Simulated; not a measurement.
# Li2S2Rb2, PBE: a self-consistent calculation at fixed positions

Program: an electronic-structure code (development build), plane waves with its own PAW datasets. The cell is strained, with displaced atoms. It was generated, and needn't be a real material.

## Input

Lengths are in Å, energies in eV and positions fractional. Keys for the starting density, mixing and convergence are left out.

```yaml
crystal:
  lattice:
    - [4.449965, 0.127626, -0.045577]
    - [0.127626, 4.321484, 0.124857]
    - [-0.074742, 0.204756, 7.411734]
  atoms:
    - { symbol: Li, position: [0.965474, 0.084471, 0.993329] }
    - { symbol: Li, position: [0.593059, 0.466212, 0.941085] }
    - { symbol: S, position: [0.959111, 0.502904, 0.212729] }
    - { symbol: S, position: [0.583602, 0.022535, 0.847329] }
    - { symbol: Rb, position: [0.054251, 0.516425, 0.651092] }
    - { symbol: Rb, position: [0.508048, 0.024523, 0.353339] }
kpoints:
  mp_grid: { grid: [4, 4, 3], shift: [0.0, 0.5, 0.0] }
magnetization:
  spin_polarized: false
scf:
  occupations: { method: fermi_dirac }
  lower_state_search: "off"
hamiltonian:
  pseudopotentials: { kind: paw }
  xc: pbe
basis:
  ecutwfc: 420
```

## Result

- Free energy: -8753.9960 eV per cell, -1458.9993 eV per atom (its zero depends on the PAW datasets)
- Energy extrapolated to zero smearing: -8753.9960 eV per cell
- Valence electrons: 36
- k-points at the start of the run: 24
- Spin: not polarised

Electrons near each atom are the smooth valence density's integral over a sphere (radii in Å: Li 1.40, S 1.32, Rb 1.40). The spheres may overlap, only waves up to 11 Å⁻¹ are summed, and the values aren't ionic charges.

| Atom | Electrons |
|---|---|
| Li 1 | 3.12 |
| Li 2 | 3.12 |
| S 3 | 5.29 |
| S 4 | 5.44 |
| Rb 5 | 7.49 |
| Rb 6 | 7.50 |

Long-wave Fourier components of the smooth valence density, as the integral over the cell of the density times exp(-iG·r), in electrons:

| h k l | d, Å | Re | Im |
|---|---|---|---|
| 0 0 1 | 7.401 | 0.49 | 0.20 |
| 1 0 0 | 4.443 | 0.41 | 3.38 |
| 0 1 0 | 4.311 | -0.31 | -2.46 |
| 1 0 -1 | 3.849 | -0.90 | 2.27 |
| 0 1 1 | 3.822 | 0.69 | -3.96 |
| 1 0 1 | 3.772 | 0.27 | 5.25 |
| 0 0 2 | 3.701 | -4.20 | 3.50 |
| 0 1 -1 | 3.635 | 1.35 | 0.82 |
| 1 1 0 | 3.190 | -10.2 | 2.77 |
| 1 -1 0 | 3.007 | -10.8 | 0.79 |
| 1 1 1 | 2.957 | 3.71 | -0.25 |
| 1 1 -1 | 2.902 | 8.61 | -3.48 |
| 0 1 2 | 2.891 | 3.55 | 8.84 |
| 1 0 -2 | 2.876 | 2.19 | 11.8 |

This state isn't known to be the ground state.
